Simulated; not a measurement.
# Sn3B4F3P, PBE: a self-consistent calculation at fixed positions

Program: an electronic-structure code (development build), plane waves with its own PAW datasets. The cell is a known structure type with other elements put in, at an estimated volume. It was generated, and needn't be a real material.

## Input

Lengths are in Å, energies in eV and positions fractional. Keys for the starting density, mixing and convergence are left out.

```yaml
crystal:
  lattice:
    - [5.814411, 3.356948, 1.531566]
    - [-5.814411, 3.356948, 1.531566]
    - [0.0, -6.713905, 1.531566]
  atoms:
    - { symbol: Sn, position: [0.6333, 0.6295, 0.2732] }
    - { symbol: Sn, position: [0.2732, 0.6333, 0.6295] }
    - { symbol: Sn, position: [0.6295, 0.2732, 0.6333] }
    - { symbol: B, position: [0.183, 0.181, 0.978] }
    - { symbol: B, position: [0.978, 0.183, 0.181] }
    - { symbol: B, position: [0.181, 0.978, 0.183] }
    - { symbol: F, position: [0.363, 0.488, 0.824] }
    - { symbol: F, position: [0.824, 0.363, 0.488] }
    - { symbol: F, position: [0.488, 0.824, 0.363] }
    - { symbol: B, position: [0.648, 0.648, 0.648] }
    - { symbol: P, position: [0.0, 0.0, 0.0] }
kpoints:
  mp_grid: { grid: [4, 4, 4], shift: [0.5, 0.5, 0.5] }
magnetization:
  spin_polarized: false
scf:
  occupations: { method: fermi_dirac }
  lower_state_search: "off"
hamiltonian:
  pseudopotentials: { kind: paw }
  xc: pbe
basis:
  ecutwfc: 420
```

## Result

- Free energy: -21856.2802 eV per cell, -1986.9346 eV per atom (its zero depends on the PAW datasets)
- Energy extrapolated to zero smearing: -21856.2366 eV per cell
- Valence electrons: 80
- k-points at the start of the run: 12
- Spin: not polarised

Electrons near each atom are the smooth valence density's integral over a sphere (radii in Å: Sn 1.40, B 1.15, F 0.96, P 1.39). The spheres may overlap, only waves up to 11 Å⁻¹ are summed, and the values aren't ionic charges.

| Atom | Electrons |
|---|---|
| Sn 1 | 12.38 |
| Sn 2 | 12.38 |
| Sn 3 | 12.38 |
| B 4 | 3.37 |
| B 5 | 3.37 |
| B 6 | 3.37 |
| F 7 | 6.73 |
| F 8 | 6.73 |
| F 9 | 6.73 |
| B 10 | 3.05 |
| P 11 | 7.62 |

Long-wave Fourier components of the smooth valence density, as its integral over the cell times exp(-iG·r), in electrons:

| h k l | d, Å | Re | Im |
|---|---|---|---|
| 0 1 -1 | 5.814 | 1.97 | 8.14 |
| 1 -1 0 | 5.814 | 1.97 | 8.14 |
| 1 0 -1 | 5.814 | 1.97 | -8.14 |
| 1 0 0 | 4.180 | -17.1 | 3.35 |
| 0 1 0 | 4.180 | -17.1 | 3.35 |
| 0 0 1 | 4.180 | -17.1 | 3.35 |
| 1 1 -1 | 3.394 | 18.9 | -10.1 |
| 1 -1 1 | 3.394 | 18.9 | -10.1 |
| 1 -1 -1 | 3.394 | 18.9 | 10.1 |
| 1 -2 1 | 3.357 | -11.4 | 16.6 |
| 2 -1 -1 | 3.357 | -11.4 | -16.6 |
| 1 1 -2 | 3.357 | -11.4 | 16.6 |
| 2 0 -1 | 2.931 | 13.2 | 12.3 |
| 0 2 -1 | 2.931 | 12.8 | -3.90 |

This state isn't known to be the ground state.
